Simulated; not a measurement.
# Rh2Sn, a composed functional: a self-consistent calculation at fixed positions

Program: an electronic-structure code (development build), plane waves with its own PAW datasets. The cell is a crystal's, with a point defect. It was generated, and needn't be a real material.

## Input

Lengths are in Å, energies in eV and positions fractional. Keys for the starting density, mixing and convergence are left out.

```yaml
crystal:
  lattice:
    - [-0.003812, 3.073588, 3.067961]
    - [3.075491, 0.007095, 3.057055]
    - [3.081698, 3.068888, 0.000889]
  atoms:
    - { symbol: Rh, position: [0.261523, 0.242135, 0.224595] }
    - { symbol: Rh, position: [0.75194, 0.757506, 0.74512] }
    - { symbol: Sn, position: [0.492091, 0.509411, 0.505059] }
kpoints:
  mp_grid: { grid: [5, 5, 5], shift: [0.0, 0.5, 0.5] }
magnetization:
  spin_polarized: false
scf:
  occupations: { method: fermi_dirac }
  lower_state_search: "off"
hamiltonian:
  pseudopotentials: { kind: paw }
  xc: { exchange: { rpw86: 0.23, rpbe: 0.77 }, correlation: lyp }
basis:
  ecutwfc: 420
```

## Result

- Free energy: -18870.5219 eV per cell, -6290.1740 eV per atom (its zero depends on the PAW datasets)
- Energy extrapolated to zero smearing: -18870.4797 eV per cell
- Valence electrons: 48
- k-points at the start of the run: 63
- Spin: not polarised

Electrons near each atom are the smooth valence density's integral over a sphere (radii in Å: Rh 1.40, Sn 1.40). The spheres may overlap, only waves up to 11 Å⁻¹ are summed, and the values aren't ionic charges.

| Atom | Electrons |
|---|---|
| Rh 1 | 16.23 |
| Rh 2 | 16.22 |
| Sn 3 | 12.61 |

Long-wave Fourier components of the smooth valence density, as the integral over the cell of the density times exp(-iG·r), in electrons:

| h k l | d, Å | Re | Im |
|---|---|---|---|
| 1 0 0 | 3.553 | -9.98 | -0.43 |
| 1 1 1 | 3.547 | -11.2 | 0.27 |
| 0 0 1 | 3.545 | -7.67 | 0.44 |
| 0 1 0 | 3.536 | -8.03 | 0.55 |
| 0 1 1 | 3.080 | -13.4 | -2.88 |
| 1 0 1 | 3.068 | -13.5 | -1.01 |
| 1 1 0 | 3.062 | -13.5 | 0.82 |
| 1 0 -1 | 2.175 | 20.7 | -1.60 |
| 1 1 2 | 2.175 | 20.6 | 1.81 |
| 1 -1 0 | 2.173 | 20.9 | -0.03 |
| 2 1 1 | 2.171 | 20.9 | 0.23 |
| 1 2 1 | 2.168 | 20.7 | 0.24 |
| 0 1 -1 | 2.163 | 20.7 | -1.57 |
| 1 -1 -1 | 1.858 | -2.92 | -0.91 |

This state isn't known to be the ground state.
